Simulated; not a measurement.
# Cd2F3, a composed functional: a self-consistent calculation at fixed positions

Program: an electronic-structure code (development build), plane waves with its own PAW datasets. The cell is a crystal's, with a point defect. It was generated, and needn't be a real material.

## Input

Lengths are in Å, energies in eV and positions fractional. Keys for the starting density, mixing and convergence are left out.

```yaml
crystal:
  lattice:
    - [-2.642788, -0.008997, 2.619465]
    - [2.647679, -0.01234, 2.624356]
    - [-0.003343, 5.286282, -0.021336]
  atoms:
    - { symbol: Cd, position: [0.983615, 0.992854, 0.008554] }
    - { symbol: Cd, position: [0.481834, 0.515246, 0.476625] }
    - { symbol: F, position: [0.498267, 0.988266, 0.732801] }
    - { symbol: F, position: [0.99533, 0.493647, 0.768091] }
    - { symbol: F, position: [0.493975, 0.039315, 0.247674] }
kpoints:
  mp_grid: { grid: [5, 5, 4], shift: [0.0, 0.5, 0.0] }
magnetization:
  spin_polarized: false
scf:
  occupations: { method: fermi_dirac, width: 0.0538 }
  lower_state_search: "off"
hamiltonian:
  pseudopotentials: { kind: paw }
  xc: { exchange: { rpw86: 0.79, pbe: 0.21 }, correlation: pbe }
basis:
  ecutwfc: 420
```

## Result

- Free energy: -19025.2345 eV per cell, -3805.0469 eV per atom (its zero depends on the PAW datasets)
- Energy extrapolated to zero smearing: -19025.2317 eV per cell
- Valence electrons: 61
- k-points at the start of the run: 51
- Spin: not polarised

Electrons near each atom are the smooth valence density's integral over a sphere (radii in Å: Cd 1.40, F 0.96). The spheres may overlap, only waves up to 11 Å⁻¹ are summed, and the values aren't ionic charges.

| Atom | Electrons |
|---|---|
| Cd 1 | 18.63 |
| Cd 2 | 18.63 |
| F 3 | 6.71 |
| F 4 | 6.70 |
| F 5 | 6.71 |

Long-wave Fourier components of the smooth valence density, as its integral over the cell times exp(-iG·r), in electrons:

| h k l | d, Å | Re | Im |
|---|---|---|---|
| 0 0 1 | 5.286 | 0.30 | 3.03 |
| 0 1 0 | 3.728 | 5.85 | 0.88 |
| 1 0 0 | 3.721 | -5.96 | -0.29 |
| 0 1 -1 | 3.056 | 27.1 | 3.31 |
| 1 0 -1 | 3.050 | 28.5 | -3.77 |
| 0 1 1 | 3.037 | 24.4 | -4.83 |
| 1 0 1 | 3.036 | 27.5 | 9.62 |
| 1 -1 0 | 2.645 | 9.23 | 2.22 |
| 0 0 2 | 2.643 | 8.91 | 2.14 |
| 1 1 0 | 2.622 | 9.24 | 2.29 |
| 1 -1 1 | 2.367 | -1.04 | -8.78 |
| 1 -1 -1 | 2.364 | 1.52 | 5.35 |
| 1 1 -1 | 2.356 | -1.91 | 8.42 |
| 1 1 1 | 2.341 | 1.69 | -5.47 |

This state isn't known to be the ground state.
